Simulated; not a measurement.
# S2Rh3Ce, PBE with spin-orbit coupling: a self-consistent calculation at fixed positions

Program: an electronic-structure code (development build), plane waves with its own PAW datasets. The cell is a known structure type with other elements put in, at an estimated volume. It was generated, and needn't be a real material.

## Input

Lengths are in Å, energies in eV and positions fractional. Keys for the starting density, mixing and convergence are left out.

```yaml
crystal:
  lattice:
    - [3.06510506, 5.30891443, 0.0]
    - [-3.06510506, 5.30891443, 0.0]
    - [0.0, 0.0, 3.43911591]
  atoms:
    - { symbol: S, position: [0.3333, 0.3334, 0.0] }
    - { symbol: S, position: [0.6666, 0.6667, 0.0] }
    - { symbol: Rh, position: [0.5, 0.5, 0.5], spin: 1, spin_axis: [0.0, 0.0, 1.0] }
    - { symbol: Rh, position: [0.5, 0.0, 0.5], spin: 1, spin_axis: [0.0, 0.0, 1.0] }
    - { symbol: Rh, position: [0.0, 0.5, 0.5], spin: 1, spin_axis: [0.0, 0.0, 1.0] }
    - { symbol: Ce, position: [0.0, 0.0, 0.0], spin: 1, spin_axis: [0.0, 0.0, 1.0] }
kpoints:
  mp_grid: { grid: [4, 4, 5], shift: [0.0, 0.0, 0.0] }
magnetization:
  noncollinear: true
  spin_orbit: true
scf:
  occupations: { method: fermi_dirac, width: 0.1457 }
hamiltonian:
  pseudopotentials: { kind: paw_fr }
  xc: pbe
basis:
  ecutwfc: 420
```

## Result

- Free energy: -27602.5816 eV per cell, -4600.4303 eV per atom (its zero depends on the PAW datasets)
- Energy extrapolated to zero smearing: -27602.2187 eV per cell
- Valence electrons: 75
- k-points at the start of the run: 30
- Spin: spinor wavefunctions
- Total spin moment of the cell: about (0.0, 0.0, 1.2) μB

Electrons near each atom are the smooth valence density's integral over a sphere (radii in Å: S 1.32, Rh 1.40, Ce 1.40). The spheres may overlap, only waves up to 11 Å⁻¹ are summed, and the values aren't ionic charges. The spin moments are the program's own, under a smooth weight round each atom that overlaps its neighbours', so an atom can show some of a neighbour's spin and they needn't add up to the total.

| Atom | Electrons | Spin moment (x, y, z), μB |
|---|---|---|
| S 1 | 5.55 | 0.00, 0.00, 0.00 |
| S 2 | 5.55 | 0.00, 0.00, 0.00 |
| Rh 3 | 16.24 | 0.00, 0.00, -0.01 |
| Rh 4 | 16.24 | 0.00, 0.00, -0.01 |
| Rh 5 | 16.24 | 0.00, 0.00, -0.01 |
| Ce 6 | 9.25 | 0.00, 0.00, 0.92 |

Long-wave Fourier components of the smooth valence density, as its integral over the cell times exp(-iG·r), in electrons:

| h k l | d, Å | Re | Im |
|---|---|---|---|
| 0 1 0 | 5.309 | -10.6 | 0.00 |
| 1 0 0 | 5.309 | -10.6 | 0.00 |
| 1 1 0 | 5.309 | -10.6 | 0.00 |
| 0 0 1 | 3.439 | -23.9 | 0.00 |
| 1 -1 0 | 3.065 | -0.98 | 0.00 |
| 1 2 0 | 3.065 | -0.98 | 0.00 |
| 2 1 0 | 3.065 | -0.98 | 0.00 |
| 0 1 1 | 2.886 | 12.2 | 0.00 |
| 0 1 -1 | 2.886 | 12.2 | 0.00 |
| 1 0 1 | 2.886 | 12.2 | 0.00 |
| 1 0 -1 | 2.886 | 12.2 | 0.00 |
| 1 1 1 | 2.886 | 12.2 | 0.00 |
| 1 1 -1 | 2.886 | 12.2 | 0.00 |
| 0 2 0 | 2.655 | 30.3 | 0.00 |

This state isn't known to be the ground state. An open f shell has many self-consistent states, and a run often ends in a higher one.
